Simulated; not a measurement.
# P2Ge2Eu, a composed functional: a self-consistent calculation at fixed positions

Program: an electronic-structure code (development build), plane waves with its own PAW datasets. The cell is a known structure type with other elements put in, at an estimated volume. It was generated, and needn't be a real material.

## Input

Lengths are in Å, energies in eV and positions fractional. Keys for the starting density, mixing and convergence are left out.

```yaml
crystal:
  lattice:
    - [0.0, 4.162942, 0.0]
    - [4.162942, 0.0, 0.0]
    - [2.081471, 2.081471, -5.004939]
  atoms:
    - { symbol: P, position: [0.3748, 0.3748, 0.2504] }
    - { symbol: P, position: [0.6252, 0.6252, 0.7496] }
    - { symbol: Ge, position: [0.75, 0.25, 0.5] }
    - { symbol: Ge, position: [0.25, 0.75, 0.5] }
    - { symbol: Eu, position: [0.0, 0.0, 0.0] }
kpoints:
  mp_grid: { grid: [5, 5, 4], shift: [0.0, 0.0, 0.0] }
magnetization:
  spin_polarized: false
scf:
  occupations: { method: fermi_dirac }
  lower_state_search: "off"
hamiltonian:
  pseudopotentials: { kind: paw }
  xc: { exchange: { pbe: 0.83, rpw86: 0.17 }, correlation: pbe }
basis:
  ecutwfc: 420
```

## Result

- Free energy: -18886.6860 eV per cell, -3777.3372 eV per atom (its zero depends on the PAW datasets)
- Energy extrapolated to zero smearing: -18886.2965 eV per cell
- Valence electrons: 55
- k-points at the start of the run: 33
- Spin: not polarised

Electrons near each atom are the smooth valence density's integral over a sphere (radii in Å: P 1.39, Ge 1.40, Eu 1.40). The spheres may overlap, only waves up to 11 Å⁻¹ are summed, and the values aren't ionic charges.

| Atom | Electrons |
|---|---|
| P 1 | 4.87 |
| P 2 | 4.87 |
| Ge 3 | 13.30 |
| Ge 4 | 13.30 |
| Eu 5 | 14.85 |

Long-wave Fourier components of the smooth valence density, as its integral over the cell times exp(-iG·r), in electrons:

| h k l | d, Å | Re | Im |
|---|---|---|---|
| 0 0 1 | 5.005 | -10.6 | 0.00 |
| 0 1 0 | 3.844 | 7.85 | 0.00 |
| 0 1 1 | 3.844 | 7.85 | 0.00 |
| 1 0 0 | 3.844 | 7.85 | 0.00 |
| 1 0 1 | 3.844 | 7.85 | 0.00 |
| 1 1 1 | 2.944 | -6.26 | 0.00 |
| 1 -1 0 | 2.944 | -6.26 | 0.00 |
| 0 1 2 | 2.604 | 10.1 | 0.00 |
| 0 1 -1 | 2.604 | 10.1 | 0.00 |
| 1 0 2 | 2.604 | 10.1 | 0.00 |
| 1 0 -1 | 2.604 | 10.1 | 0.00 |
| 1 1 0 | 2.537 | 25.5 | 0.00 |
| 1 1 2 | 2.537 | 25.5 | 0.00 |
| 1 -1 1 | 2.537 | 25.5 | 0.00 |

This state isn't known to be the ground state.
